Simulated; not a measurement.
# Ir2O3P, r2SCAN: a self-consistent calculation at fixed positions

Program: an electronic-structure code (development build), plane waves with its own PAW datasets. The cell is a crystal's, with a point defect. It was generated, and needn't be a real material.

## Input

Lengths are in Å, energies in eV and positions fractional. Keys for the starting density, mixing and convergence are left out.

```yaml
crystal:
  lattice:
    - [4.670931, -0.061619, -0.005005]
    - [-0.061619, 4.674847, 0.109826]
    - [-0.003509, 0.077001, 3.238193]
  atoms:
    - { symbol: Ir, position: [0.988288, 0.048032, 0.957763] }
    - { symbol: Ir, position: [0.471041, 0.539048, 0.50275] }
    - { symbol: O, position: [0.281564, 0.306194, 0.987852] }
    - { symbol: O, position: [0.196163, 0.79131, 0.52893] }
    - { symbol: P, position: [0.688833, 0.688472, 0.028873] }
    - { symbol: O, position: [0.773344, 0.139683, 0.53772] }
kpoints:
  mp_grid: { grid: [4, 4, 6], shift: [0.5, 0.0, 0.0] }
magnetization:
  spin_polarized: false
scf:
  occupations: { method: fermi_dirac }
  lower_state_search: "off"
hamiltonian:
  pseudopotentials: { kind: paw }
  xc: r2scan
basis:
  ecutwfc: 500
```

## Result

- Free energy: -26354.1843 eV per cell, -4392.3641 eV per atom (its zero depends on the PAW datasets)
- Energy extrapolated to zero smearing: -26354.1330 eV per cell
- Valence electrons: 57
- k-points at the start of the run: 48
- Spin: not polarised

Electrons near each atom are the smooth valence density's integral over a sphere (radii in Å: Ir 1.40, O 0.95, P 1.39). The spheres may overlap, only waves up to 11 Å⁻¹ are summed, and the values aren't ionic charges.

| Atom | Electrons |
|---|---|
| Ir 1 | 17.03 |
| Ir 2 | 17.18 |
| O 3 | 5.86 |
| O 4 | 5.81 |
| P 5 | 6.39 |
| O 6 | 5.82 |

Long-wave Fourier components of the smooth valence density, as its integral over the cell times exp(-iG·r), in electrons:

| h k l | d, Å | Re | Im |
|---|---|---|---|
| 1 0 0 | 4.670 | 0.33 | -3.28 |
| 0 1 0 | 4.670 | 1.44 | -1.48 |
| 1 -1 0 | 3.346 | 19.8 | 10.0 |
| 1 1 0 | 3.259 | 23.9 | 0.65 |
| 0 0 1 | 3.236 | -2.76 | 4.80 |
| 0 1 1 | 2.720 | 12.6 | -5.35 |
| 1 0 -1 | 2.661 | 13.6 | -3.39 |
| 1 0 1 | 2.658 | 13.9 | 1.78 |
| 0 1 -1 | 2.603 | 9.58 | -10.7 |
| 1 -1 -1 | 2.367 | 10.8 | -1.39 |
| 2 0 0 | 2.335 | 4.09 | 3.12 |
| 0 2 0 | 2.335 | 5.27 | -7.76 |
| 1 1 1 | 2.334 | -10.7 | 1.60 |
| 1 -1 1 | 2.287 | 8.47 | 0.44 |

This state isn't known to be the ground state.
